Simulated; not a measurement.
# Au2Se4Sn, r2SCAN: a self-consistent calculation at fixed positions

Program: an electronic-structure code (development build), plane waves with its own PAW datasets. The cell is disordered. It was generated, and needn't be a real material.

## Input

Lengths are in Å, energies in eV and positions fractional. Keys for the starting density, mixing and convergence are left out.

```yaml
crystal:
  lattice:
    - [5.173503, 1.481909, -0.528151]
    - [0.784084, 6.008732, 0.34376]
    - [-0.433573, 0.595732, 6.082308]
  atoms:
    - { symbol: Au, position: [0.892504, 0.744266, 0.925915] }
    - { symbol: Au, position: [0.923282, 0.42202, 0.572324] }
    - { symbol: Se, position: [0.517331, 0.246071, 0.66677] }
    - { symbol: Se, position: [0.649759, 0.401574, 0.087523] }
    - { symbol: Se, position: [0.842171, 0.918097, 0.356865] }
    - { symbol: Se, position: [0.333499, 0.866504, 0.644486] }
    - { symbol: Sn, position: [0.286755, 0.094771, 0.05225] }
kpoints:
  mp_grid: { grid: [4, 4, 3], shift: [0.0, 0.5, 0.0] }
magnetization:
  spin_polarized: false
scf:
  occupations: { method: fermi_dirac, width: 0.014 }
  lower_state_search: "off"
hamiltonian:
  pseudopotentials: { kind: paw }
  xc: r2scan
basis:
  ecutwfc: 500
```

## Result

- Free energy: -54275.0349 eV per cell, -7753.5764 eV per atom (its zero depends on the PAW datasets)
- Energy extrapolated to zero smearing: -54275.0338 eV per cell
- Valence electrons: 116
- k-points at the start of the run: 24
- Spin: not polarised

Electrons near each atom are the smooth valence density's integral over a sphere (radii in Å: Au 1.40, Se 1.40, Sn 1.40). The spheres may overlap, only waves up to 11 Å⁻¹ are summed, and the values aren't ionic charges.

| Atom | Electrons |
|---|---|
| Au 1 | 17.60 |
| Au 2 | 17.62 |
| Se 3 | 14.74 |
| Se 4 | 14.71 |
| Se 5 | 14.74 |
| Se 6 | 14.71 |
| Sn 7 | 11.94 |

Long-wave Fourier components of the smooth valence density, as its integral over the cell times exp(-iG·r), in electrons:

| h k l | d, Å | Re | Im |
|---|---|---|---|
| 0 0 1 | 5.925 | -1.59 | 15.9 |
| 0 1 0 | 5.458 | 4.95 | -2.59 |
| 1 0 0 | 4.867 | 2.74 | 18.4 |
| 1 1 0 | 4.748 | -7.82 | 1.39 |
| 0 1 1 | 4.532 | -2.92 | -0.72 |
| 1 0 -1 | 4.227 | -15.3 | 7.19 |
| 1 1 -1 | 3.741 | -5.46 | 11.7 |
| 1 1 1 | 3.670 | 3.36 | -4.36 |
| 0 1 -1 | 3.642 | -1.89 | 8.07 |
| 1 0 1 | 3.421 | 6.80 | -4.56 |
| 1 -1 0 | 3.054 | -4.21 | -36.0 |
| 1 -1 -1 | 3.049 | 9.98 | -1.21 |
| 1 2 0 | 2.967 | -9.59 | 3.98 |
| 0 0 2 | 2.962 | 14.8 | -23.5 |

This state isn't known to be the ground state.
